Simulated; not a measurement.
# Nd2Ti2S2O5, PBE: a self-consistent calculation at fixed positions

Program: an electronic-structure code (development build), plane waves with its own PAW datasets. The cell is strained, with displaced atoms. It was generated, and needn't be a real material.

## Input

Lengths are in Å, energies in eV and positions fractional. Keys for the starting density, mixing and convergence are left out.

```yaml
crystal:
  lattice:
    - [0.022644, 3.84035, 0.032371]
    - [3.790868, 0.022644, -0.126927]
    - [2.287043, 1.83451, -11.891029]
  atoms:
    - { symbol: Nd, position: [0.363587, 0.326695, 0.337325] }
    - { symbol: Nd, position: [0.655732, 0.638371, 0.668491] }
    - { symbol: Ti, position: [0.080065, 0.067669, 0.841374] }
    - { symbol: Ti, position: [0.917159, 0.902727, 0.152356] }
    - { symbol: S, position: [0.200224, 0.202635, 0.599901] }
    - { symbol: S, position: [0.797836, 0.813192, 0.402457] }
    - { symbol: O, position: [0.57827, 0.105427, 0.805725] }
    - { symbol: O, position: [0.09438, 0.591636, 0.813262] }
    - { symbol: O, position: [0.390921, 0.892705, 0.195833] }
    - { symbol: O, position: [0.912547, 0.422362, 0.188335] }
    - { symbol: O, position: [0.013704, 0.001296, 0.999869] }
kpoints:
  mp_grid: { grid: [5, 5, 2], shift: [0.0, 0.5, 0.5] }
magnetization:
  spin_polarized: false
scf:
  occupations: { method: fermi_dirac }
  lower_state_search: "off"
hamiltonian:
  pseudopotentials: { kind: paw }
  xc: pbe
basis:
  ecutwfc: 420
```

## Result

- Free energy: -24317.8682 eV per cell, -2210.7153 eV per atom (its zero depends on the PAW datasets)
- Energy extrapolated to zero smearing: -24317.2723 eV per cell
- Valence electrons: 94
- k-points at the start of the run: 25
- Spin: not polarised

Electrons near each atom are the smooth valence density's integral over a sphere (radii in Å: Nd 1.40, Ti 1.40, S 1.32, O 0.95). The spheres may overlap, only waves up to 11 Å⁻¹ are summed, and the values aren't ionic charges.

| Atom | Electrons |
|---|---|
| Nd 1 | 11.55 |
| Nd 2 | 11.57 |
| Ti 3 | 11.90 |
| Ti 4 | 12.09 |
| S 5 | 5.45 |
| S 6 | 5.46 |
| O 7 | 5.74 |
| O 8 | 5.73 |
| O 9 | 5.71 |
| O 10 | 5.74 |
| O 11 | 5.70 |

Long-wave Fourier components of the smooth valence density, as the integral over the cell of the density times exp(-iG·r), in electrons:

| h k l | d, Å | Re | Im |
|---|---|---|---|
| 0 0 1 | 11.823 | 4.67 | 0.52 |
| 0 0 2 | 5.912 | -26.1 | 0.20 |
| 0 0 3 | 3.941 | -10.3 | -1.71 |
| 1 0 0 | 3.800 | 11.8 | -0.70 |
| 1 0 1 | 3.780 | 16.1 | -0.50 |
| 0 1 1 | 3.776 | 15.2 | 1.26 |
| 0 1 0 | 3.699 | 11.8 | 0.62 |
| 0 1 2 | 3.503 | 17.6 | 1.59 |
| 1 0 -1 | 3.476 | 16.7 | -0.93 |
| 1 0 2 | 3.429 | 17.2 | -1.43 |
| 0 1 -1 | 3.328 | 13.5 | 2.08 |
| 0 1 3 | 3.054 | -8.31 | -3.01 |
| 1 0 -2 | 3.006 | -6.38 | 1.28 |
| 1 0 3 | 2.956 | -8.81 | 0.81 |

This state isn't known to be the ground state. Spin polarisation was switched off, and a magnetic state may lie much lower.
